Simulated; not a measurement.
# P6PdRb2, a composed functional: a self-consistent calculation at fixed positions

Program: an electronic-structure code (development build), plane waves with its own PAW datasets. The cell is a known structure type with other elements put in, at an estimated volume. It was generated, and needn't be a real material.

## Input

Lengths are in Å, energies in eV and positions fractional. Keys for the starting density, mixing and convergence are left out.

```yaml
crystal:
  lattice:
    - [0.0, 4.795334, 4.795334]
    - [4.795334, 0.0, 4.795334]
    - [4.795334, 4.795334, 0.0]
  atoms:
    - { symbol: P, position: [0.79, 0.21, 0.21] }
    - { symbol: P, position: [0.21, 0.79, 0.21] }
    - { symbol: P, position: [0.21, 0.79, 0.79] }
    - { symbol: P, position: [0.79, 0.21, 0.79] }
    - { symbol: P, position: [0.21, 0.21, 0.79] }
    - { symbol: P, position: [0.79, 0.79, 0.21] }
    - { symbol: Pd, position: [0.0, 0.0, 0.0] }
    - { symbol: Rb, position: [0.25, 0.25, 0.25] }
    - { symbol: Rb, position: [0.75, 0.75, 0.75] }
kpoints:
  mp_grid: { grid: [2, 2, 2], shift: [0, 0, 0] }
magnetization:
  spin_polarized: false
scf:
  occupations: { method: fermi_dirac }
hamiltonian:
  pseudopotentials: { kind: paw }
  xc:
    exchange: pbe
    correlation: pbe
    exx: { coeff: 0.411, omega: 0.311 }
basis:
  ecutwfc: 420
```

## Result

The hybrid ran on the mesh above. Its free energy and density were then corrected to a 3×3×3 mesh, by adding the change that a PBE run showed between the two meshes.

- Free energy: -18044.6272 eV per cell, -2004.9586 eV per atom (its zero depends on the PAW datasets)
- Valence electrons: 66
- k-points at the start of the run: 3
- Spin: not polarised

Electrons near each atom are the smooth valence density's integral over a sphere (radii in Å: P 1.39, Pd 1.40, Rb 1.40). The spheres may overlap, only waves up to 11 Å⁻¹ are summed, and the values aren't ionic charges.

| Atom | Electrons |
|---|---|
| P 1 | 4.74 |
| P 2 | 4.74 |
| P 3 | 4.74 |
| P 4 | 4.74 |
| P 5 | 4.74 |
| P 6 | 4.74 |
| Pd 7 | 19.73 |
| Rb 8 | 7.51 |
| Rb 9 | 7.51 |

Long-wave Fourier components of the smooth valence density, as its integral over the cell times exp(-iG·r), in electrons:

| h k l | d, Å | Re | Im |
|---|---|---|---|
| 0 0 1 | 5.537 | 21.0 | 0.00 |
| 0 1 0 | 5.537 | 21.0 | 0.00 |
| 1 0 0 | 5.537 | 21.0 | 0.00 |
| 1 1 1 | 5.537 | 21.0 | 0.00 |
| 0 1 1 | 4.795 | 9.55 | 0.00 |
| 1 0 1 | 4.795 | 9.55 | 0.00 |
| 1 1 0 | 4.795 | 9.55 | 0.00 |
| 0 1 -1 | 3.391 | 18.9 | 0.00 |
| 1 0 -1 | 3.391 | 18.9 | 0.00 |
| 1 1 2 | 3.391 | 18.9 | 0.00 |
| 1 -1 0 | 3.391 | 18.9 | 0.00 |
| 1 2 1 | 3.391 | 18.9 | 0.00 |
| 2 1 1 | 3.391 | 18.9 | 0.00 |
| 0 1 2 | 2.892 | 10.6 | 0.00 |

This state isn't known to be the ground state.
